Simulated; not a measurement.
# ScNi2Ga, r2SCAN: a self-consistent calculation at fixed positions

Program: an electronic-structure code (development build), plane waves with its own PAW datasets. The cell is a known structure type with other elements put in, at an estimated volume. It was generated, and needn't be a real material.

## Input

Lengths are in Å, energies in eV and positions fractional. Keys for the starting density, mixing and convergence are left out.

```yaml
crystal:
  lattice:
    - [0.0, 2.993868, 2.993868]
    - [2.993868, 0.0, 2.993868]
    - [2.993868, 2.993868, 0.0]
  atoms:
    - { symbol: Sc, position: [0.5, 0.5, 0.5] }
    - { symbol: Ni, position: [0.25, 0.25, 0.25] }
    - { symbol: Ni, position: [0.75, 0.75, 0.75] }
    - { symbol: Ga, position: [0.0, 0.0, 0.0] }
kpoints:
  mp_grid: { grid: [5, 5, 5], shift: [0.0, 0.0, 0.0] }
magnetization:
  spin_polarized: false
scf:
  occupations: { method: fermi_dirac, width: 0.0196 }
  lower_state_search: "off"
hamiltonian:
  pseudopotentials: { kind: paw }
  xc: r2scan
basis:
  ecutwfc: 500
```

## Result

- Free energy: -17623.6656 eV per cell, -4405.9164 eV per atom (its zero depends on the PAW datasets)
- Energy extrapolated to zero smearing: -17623.6608 eV per cell
- Valence electrons: 60
- k-points at the start of the run: 10
- Spin: not polarised

Electrons near each atom are the smooth valence density's integral over a sphere (radii in Å: Sc 1.40, Ni 1.38, Ga 1.40). The spheres may overlap, only waves up to 11 Å⁻¹ are summed, and the values aren't ionic charges.

| Atom | Electrons |
|---|---|
| Sc 1 | 9.92 |
| Ni 2 | 17.86 |
| Ni 3 | 17.86 |
| Ga 4 | 12.45 |

Long-wave Fourier components of the smooth valence density, as its integral over the cell times exp(-iG·r), in electrons:

| h k l | d, Å | Re | Im |
|---|---|---|---|
| 0 0 1 | 3.457 | 2.71 | 0.00 |
| 0 1 0 | 3.457 | 2.71 | 0.00 |
| 1 0 0 | 3.457 | 2.71 | 0.00 |
| 1 1 1 | 3.457 | 2.71 | 0.00 |
| 0 1 1 | 2.994 | -11.9 | 0.00 |
| 1 0 1 | 2.994 | -11.9 | 0.00 |
| 1 1 0 | 2.994 | -11.9 | 0.00 |
| 0 1 -1 | 2.117 | 33.5 | 0.00 |
| 1 0 -1 | 2.117 | 33.5 | 0.00 |
| 1 1 2 | 2.117 | 33.5 | 0.00 |
| 1 2 1 | 2.117 | 33.5 | 0.00 |
| 1 -1 0 | 2.117 | 33.5 | 0.00 |
| 2 1 1 | 2.117 | 33.5 | 0.00 |
| 0 1 2 | 1.805 | 2.88 | 0.00 |

This state isn't known to be the ground state.
